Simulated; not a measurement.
# Ta4S8Sn4, r2SCAN: a self-consistent calculation at fixed positions

Program: an electronic-structure code (development build), plane waves with its own PAW datasets. The cell is a slab in vacuum. It was generated, and needn't be a real material.

## Input

Lengths are in Å, energies in eV and positions fractional. Keys for the starting density, mixing and convergence are left out.

```yaml
crystal:
  lattice:
    - [17.944485, 0.0, 0.0]
    - [-0.005557, 3.385946, 0.0]
    - [0.0, 0.0, 21.90609292]
  atoms:
    - { symbol: Ta, position: [0.250162, 0.564598, 0.43749443] }
    - { symbol: Ta, position: [0.248577, 0.084983, 0.57247198] }
    - { symbol: Ta, position: [0.754658, 0.068475, 0.48022467] }
    - { symbol: Ta, position: [0.752098, 0.605877, 0.6119801] }
    - { symbol: S, position: [0.162495, 0.071933, 0.39490376] }
    - { symbol: S, position: [0.159855, 0.578888, 0.52770786] }
    - { symbol: S, position: [0.66094, 0.099647, 0.39135174] }
    - { symbol: S, position: [0.661223, 0.586369, 0.52613449] }
    - { symbol: S, position: [0.337126, 0.080698, 0.39173687] }
    - { symbol: S, position: [0.339226, 0.591025, 0.52674204] }
    - { symbol: S, position: [0.839945, 0.078627, 0.39141593] }
    - { symbol: S, position: [0.838956, 0.60155, 0.52632705] }
    - { symbol: Sn, position: [0.002532, 0.082287, 0.39106812] }
    - { symbol: Sn, position: [0.998786, 0.573051, 0.52690027] }
    - { symbol: Sn, position: [0.500319, 0.091226, 0.3880199] }
    - { symbol: Sn, position: [0.498932, 0.581462, 0.52512314] }
kpoints:
  mp_grid: { grid: [1, 5, 1], shift: [0.5, 0.0, 0.0] }
magnetization:
  spin_polarized: false
scf:
  occupations: { method: fermi_dirac }
  lower_state_search: "off"
hamiltonian:
  pseudopotentials: { kind: paw }
  xc: r2scan
efield:
  axis: 3
  dipole_correction: true
basis:
  ecutwfc: 500
```

## Result

- Free energy: -71179.4192 eV per cell, -4448.7137 eV per atom (its zero depends on the PAW datasets)
- Energy extrapolated to zero smearing: -71179.2421 eV per cell
- Valence electrons: 156
- k-points at the start of the run: 3
- Spin: not polarised

Electrons near each atom are the smooth valence density's integral over a sphere (radii in Å: Ta 1.40, S 1.32, Sn 1.40). The spheres may overlap, only waves up to 11 Å⁻¹ are summed, and the values aren't ionic charges.

| Atom | Electrons |
|---|---|
| Ta 1 | 11.08 |
| Ta 2 | 10.99 |
| Ta 3 | 11.09 |
| Ta 4 | 10.90 |
| S 5 | 5.37 |
| S 6 | 5.44 |
| S 7 | 5.08 |
| S 8 | 5.40 |
| S 9 | 5.35 |
| S 10 | 5.43 |
| S 11 | 5.13 |
| S 12 | 5.52 |
| Sn 13 | 11.98 |
| Sn 14 | 12.01 |
| Sn 15 | 11.97 |
| Sn 16 | 12.00 |

Long-wave Fourier components of the smooth valence density, as its integral over the cell times exp(-iG·r), in electrons:

| h k l | d, Å | Re | Im |
|---|---|---|---|
| 0 0 1 | 21.906 | -136 | -16.7 |
| 1 0 0 | 17.945 | 0.70 | -0.23 |
| 1 0 1 | 13.882 | -6.59 | 1.58 |
| 1 0 -1 | 13.882 | 4.97 | 0.54 |
| 0 0 2 | 10.953 | 86.1 | 22.3 |
| 1 0 2 | 9.349 | 8.88 | -3.02 |
| 1 0 -2 | 9.349 | -6.97 | -1.87 |
| 2 0 0 | 8.972 | -14.8 | 0.71 |
| 2 0 1 | 8.303 | 13.3 | -14.9 |
| 2 0 -1 | 8.303 | 13.8 | 13.5 |
| 0 0 3 | 7.302 | -30.2 | -12.4 |
| 2 0 2 | 6.941 | -9.46 | 19.9 |
| 2 0 -2 | 6.941 | -10.2 | -18.6 |
| 1 0 3 | 6.763 | -5.96 | 2.13 |

This state isn't known to be the ground state.
